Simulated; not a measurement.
# Si2Y2Pd2, r2SCAN: a self-consistent calculation at fixed positions

Program: an electronic-structure code (development build), plane waves with its own PAW datasets. The cell is a known structure type with other elements put in, at an estimated volume. It was generated, and needn't be a real material.

## Input

Lengths are in Å, energies in eV and positions fractional. Keys for the starting density, mixing and convergence are left out.

```yaml
crystal:
  lattice:
    - [2.142877, 3.711572, 0.0]
    - [-2.142877, 3.711572, 0.0]
    - [0.0, 0.0, 6.816342]
  atoms:
    - { symbol: Si, position: [0.6667, 0.6666, 0.47249] }
    - { symbol: Si, position: [0.3334, 0.3333, 0.97249] }
    - { symbol: "Y", position: [0.0, 0.0, 0.2498] }
    - { symbol: "Y", position: [0.0, 0.0, 0.7498] }
    - { symbol: Pd, position: [0.6667, 0.6666, 0.07] }
    - { symbol: Pd, position: [0.3334, 0.3333, 0.57] }
kpoints:
  mp_grid: { grid: [5, 5, 3], shift: [0.0, 0.0, 0.0] }
magnetization:
  spin_polarized: false
scf:
  occupations: { method: tetrahedron }
  lower_state_search: "off"
hamiltonian:
  pseudopotentials: { kind: paw }
  xc: r2scan
basis:
  ecutwfc: 500
```

## Result

- Free energy: -22974.3633 eV per cell, -3829.0605 eV per atom (its zero depends on the PAW datasets)
- Valence electrons: 66
- k-points at the start of the run: 24
- Spin: not polarised

Electrons near each atom are the smooth valence density's integral over a sphere (radii in Å: Si 1.40, Y 1.40, Pd 1.40). The spheres may overlap, only waves up to 11 Å⁻¹ are summed, and the values aren't ionic charges.

| Atom | Electrons |
|---|---|
| Si 1 | 3.50 |
| Si 2 | 3.50 |
| Y 3 | 9.03 |
| Y 4 | 9.03 |
| Pd 5 | 17.59 |
| Pd 6 | 17.59 |

Long-wave Fourier components of the smooth valence density, as the integral over the cell of the density times exp(-iG·r), in electrons:

| h k l | d, Å | Re | Im |
|---|---|---|---|
| 1 1 0 | 3.712 | -2.22 | 0.00 |
| 0 1 0 | 3.712 | -2.22 | 0.00 |
| 1 0 0 | 3.712 | -2.22 | 0.00 |
| 0 0 2 | 3.408 | 7.06 | -18.8 |
| 1 1 1 | 3.260 | -9.61 | -17.1 |
| 1 1 -1 | 3.260 | 9.61 | -17.1 |
| 0 1 1 | 3.260 | 9.60 | 17.1 |
| 0 1 -1 | 3.260 | -9.61 | 17.1 |
| 1 0 1 | 3.260 | 9.61 | 17.1 |
| 1 0 -1 | 3.260 | -9.60 | 17.1 |
| 1 1 2 | 2.510 | -15.1 | 7.37 |
| 1 1 -2 | 2.510 | -15.1 | -7.37 |
| 0 1 2 | 2.510 | -15.1 | 7.37 |
| 0 1 -2 | 2.510 | -15.1 | -7.37 |

This state isn't known to be the ground state.
